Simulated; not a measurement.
# S4Nd2, HSE06: a self-consistent calculation at fixed positions

Program: an electronic-structure code (development build), plane waves with its own PAW datasets. The cell matches entry 1540372 of the Crystallography Open Database, at 1.023 times its volume per atom.

## Input

Lengths are in Å, energies in eV and positions fractional. Keys for the starting density, mixing and convergence are left out.

```yaml
crystal:
  lattice:
    - [0.0, 4.042557, 4.042557]
    - [4.042557, 0.0, 4.042557]
    - [4.042557, 4.042557, 0.0]
  atoms:
    - { symbol: S, position: [0.625, 0.625, 0.625], spin: 0.0 }
    - { symbol: S, position: [0.125, 0.625, 0.625], spin: 0.0 }
    - { symbol: S, position: [0.625, 0.625, 0.125], spin: 0.0 }
    - { symbol: S, position: [0.625, 0.125, 0.625], spin: 0.0 }
    - { symbol: Nd, position: [0.0, 0.0, 0.0], spin: 3.0 }
    - { symbol: Nd, position: [0.25, 0.25, 0.25], spin: 3.0 }
kpoints:
  mp_grid: { grid: [4, 4, 4], shift: [0, 0, 0] }
magnetization:
  spin_polarized: true
scf:
  occupations: { method: gaussian, width: 0.0597 }
hamiltonian:
  pseudopotentials: { kind: paw }
  xc: hse06
basis:
  ecutwfc: 420
```

## Result

- Free energy: -18279.6881 eV per cell, -3046.6147 eV per atom (its zero depends on the PAW datasets)
- Energy extrapolated to zero smearing: -18279.6870 eV per cell
- Valence electrons: 52
- k-points at the start of the run: 8
- Spin: collinear
- Total spin moment of the cell: about 8.0 μB

Electrons near each atom are the smooth valence density's integral over a sphere (radii in Å: S 1.32, Nd 1.40). The spheres may overlap, only waves up to 11 Å⁻¹ are summed, and the values aren't ionic charges. The spin moments are the program's own, from other spheres that don't overlap.

| Atom | Electrons | Spin moment, μB |
|---|---|---|
| S 1 | 5.14 | -0.03 |
| S 2 | 5.14 | -0.03 |
| S 3 | 5.14 | -0.03 |
| S 4 | 5.14 | -0.03 |
| Nd 5 | 11.59 | 3.88 |
| Nd 6 | 11.59 | 3.88 |

Long-wave Fourier components of the smooth valence density, as its integral over the cell times exp(-iG·r), in electrons:

| h k l | d, Å | Re | Im |
|---|---|---|---|
| 0 0 1 | 4.668 | 3.74 | -3.74 |
| 0 1 0 | 4.668 | 3.74 | -3.74 |
| 1 0 0 | 4.668 | 3.74 | -3.74 |
| 1 1 1 | 4.668 | 3.74 | 3.74 |
| 0 1 -1 | 2.858 | 12.4 | 0.00 |
| 1 0 -1 | 2.858 | 12.4 | 0.00 |
| 1 1 2 | 2.858 | 12.4 | 0.00 |
| 1 2 1 | 2.858 | 12.4 | 0.00 |
| 1 -1 0 | 2.858 | 12.4 | 0.00 |
| 2 1 1 | 2.858 | 12.4 | 0.00 |
| 0 1 2 | 2.438 | 7.48 | 7.48 |
| 0 2 1 | 2.438 | 7.48 | 7.48 |
| 1 0 2 | 2.438 | 7.48 | 7.48 |
| 1 1 -1 | 2.438 | 7.48 | -7.48 |

This state isn't known to be the ground state. A hybrid can settle in a wrong state on a partly filled d or f shell, so these values are doubtful.
